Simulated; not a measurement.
# Mo2Ba4O8, r2SCAN: a self-consistent calculation at fixed positions

Program: an electronic-structure code (development build), plane waves with its own PAW datasets. The cell is a known structure type with other elements put in, at an estimated volume. It was generated, and needn't be a real material.

## Input

Lengths are in Å, energies in eV and positions fractional. Keys for the starting density, mixing and convergence are left out.

```yaml
crystal:
  lattice:
    - [0.0, 6.166134, 0.0]
    - [6.260436, -3.083067, 0.0]
    - [3.319491, 0.0, -6.88509]
  atoms:
    - { symbol: Mo, position: [0.17558, 0.35116, 0.77329] }
    - { symbol: Mo, position: [0.82442, 0.64884, 0.22671] }
    - { symbol: Ba, position: [0.8453, 0.6906, 0.745] }
    - { symbol: Ba, position: [0.1547, 0.3094, 0.255] }
    - { symbol: Ba, position: [0.5094, 0.0188, 0.7648] }
    - { symbol: Ba, position: [0.4906, 0.9812, 0.2352] }
    - { symbol: O, position: [0.3333, 0.6666, 0.6176] }
    - { symbol: O, position: [0.6667, 0.3334, 0.3824] }
    - { symbol: O, position: [0.0878, 0.1756, 0.6382] }
    - { symbol: O, position: [0.9122, 0.8244, 0.3618] }
    - { symbol: O, position: [0.3764, 0.286, 0.9215] }
    - { symbol: O, position: [0.0904, 0.714, 0.0785] }
    - { symbol: O, position: [0.6236, 0.714, 0.0785] }
    - { symbol: O, position: [0.9096, 0.286, 0.9215] }
kpoints:
  mp_grid: { grid: [4, 3, 3], shift: [0.5, 0.0, 0.5] }
magnetization:
  spin_polarized: false
scf:
  occupations: { method: fermi_dirac }
  lower_state_search: "off"
hamiltonian:
  pseudopotentials: { kind: paw }
  xc: r2scan
basis:
  ecutwfc: 500
```

## Result

- Free energy: -38353.3188 eV per cell, -2739.5228 eV per atom (its zero depends on the PAW datasets)
- Energy extrapolated to zero smearing: -38353.1185 eV per cell
- Valence electrons: 116
- k-points at the start of the run: 18
- Spin: not polarised

Electrons near each atom are the smooth valence density's integral over a sphere (radii in Å: Mo 1.40, Ba 1.40, O 0.95). The spheres may overlap, only waves up to 11 Å⁻¹ are summed, and the values aren't ionic charges.

| Atom | Electrons |
|---|---|
| Mo 1 | 14.44 |
| Mo 2 | 14.44 |
| Ba 3 | 7.38 |
| Ba 4 | 7.38 |
| Ba 5 | 7.39 |
| Ba 6 | 7.39 |
| O 7 | 5.74 |
| O 8 | 5.74 |
| O 9 | 5.76 |
| O 10 | 5.76 |
| O 11 | 5.80 |
| O 12 | 5.80 |
| O 13 | 5.80 |
| O 14 | 5.80 |

Long-wave Fourier components of the smooth valence density, as its integral over the cell times exp(-iG·r), in electrons:

| h k l | d, Å | Re | Im |
|---|---|---|---|
| 0 0 1 | 6.885 | 8.81 | 0.00 |
| 0 1 1 | 5.757 | 14.1 | 0.00 |
| 0 1 0 | 5.639 | -10.3 | 0.00 |
| 1 0 0 | 5.410 | 9.52 | 0.00 |
| 1 -1 0 | 5.410 | 9.52 | 0.00 |
| 1 0 1 | 4.763 | 18.6 | 0.00 |
| 1 -1 -1 | 4.763 | 18.6 | 0.00 |
| 1 0 -1 | 3.880 | -19.2 | 0.00 |
| 1 -1 1 | 3.880 | -19.2 | 0.00 |
| 0 1 2 | 3.751 | 22.2 | 0.00 |
| 0 1 -1 | 3.654 | -20.9 | 0.00 |
| 0 0 2 | 3.442 | -23.1 | 0.00 |
| 1 1 1 | 3.438 | -9.73 | 0.00 |
| 1 -2 -1 | 3.438 | -9.74 | 0.00 |

This state isn't known to be the ground state.
